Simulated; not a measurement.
# In2O6B2, a composed functional: a self-consistent calculation at fixed positions

Program: an electronic-structure code (development build), plane waves with its own PAW datasets. The cell is strained, with displaced atoms. It was generated, and needn't be a real material.

## Input

Lengths are in Å, energies in eV and positions fractional. Keys for the starting density, mixing and convergence are left out.

```yaml
crystal:
  lattice:
    - [2.260416, 4.027922, -0.03519]
    - [-2.386161, 4.100521, 0.011549]
    - [-2.394128, 1.37647, 5.11979]
  atoms:
    - { symbol: In, position: [0.005608, 0.973392, 0.017055] }
    - { symbol: In, position: [0.515534, 0.997718, 0.502664] }
    - { symbol: O, position: [0.968713, 0.786481, 0.738215] }
    - { symbol: O, position: [0.240615, 0.213077, 0.745454] }
    - { symbol: O, position: [0.525575, 0.476112, 0.757221] }
    - { symbol: O, position: [0.050264, 0.195797, 0.249025] }
    - { symbol: O, position: [0.75934, 0.787149, 0.251809] }
    - { symbol: O, position: [0.481329, 0.501518, 0.255681] }
    - { symbol: B, position: [0.232934, 0.499497, 0.750831] }
    - { symbol: B, position: [0.761675, 0.491718, 0.252988] }
kpoints:
  mp_grid: { grid: [5, 5, 4], shift: [0.0, 0.5, 0.0] }
magnetization:
  spin_polarized: false
scf:
  occupations: { method: fermi_dirac, width: 0.0307 }
  lower_state_search: "off"
hamiltonian:
  pseudopotentials: { kind: paw }
  xc: { exchange: pbe, correlation: vwn5 }
basis:
  ecutwfc: 420
```

## Result

- Free energy: -15083.6003 eV per cell, -1508.3600 eV per atom (its zero depends on the PAW datasets)
- Energy extrapolated to zero smearing: -15083.6003 eV per cell
- Valence electrons: 68
- k-points at the start of the run: 51
- Spin: not polarised

Electrons near each atom are the smooth valence density's integral over a sphere (radii in Å: In 1.40, O 0.95, B 1.15). The spheres may overlap, only waves up to 11 Å⁻¹ are summed, and the values aren't ionic charges.

| Atom | Electrons |
|---|---|
| In 1 | 11.88 |
| In 2 | 11.79 |
| O 3 | 6.11 |
| O 4 | 5.98 |
| O 5 | 6.03 |
| O 6 | 5.99 |
| O 7 | 6.00 |
| O 8 | 6.09 |
| B 9 | 6.44 |
| B 10 | 5.83 |

Long-wave Fourier components of the smooth valence density, as the integral over the cell of the density times exp(-iG·r), in electrons:

| h k l | d, Å | Re | Im |
|---|---|---|---|
| 0 0 1 | 5.099 | -0.63 | -0.87 |
| 0 1 1 | 3.963 | 0.78 | -0.34 |
| 1 1 0 | 3.933 | 0.47 | 2.43 |
| 1 0 0 | 3.832 | 0.65 | 0.17 |
| 0 1 0 | 3.583 | 9.17 | 0.90 |
| 1 1 1 | 3.579 | 7.80 | -1.06 |
| 1 0 -1 | 3.559 | 7.58 | -0.25 |
| 0 1 2 | 2.813 | 20.9 | -0.85 |
| 1 1 -1 | 2.793 | 21.9 | 0.92 |
| 1 0 1 | 2.730 | 20.6 | -1.54 |
| 0 0 2 | 2.550 | -13.4 | -1.70 |
| 1 0 -2 | 2.450 | -0.22 | 3.07 |
| 1 1 2 | 2.437 | 0.03 | 0.59 |
| 0 1 -1 | 2.433 | -1.02 | 1.61 |

This state isn't known to be the ground state.
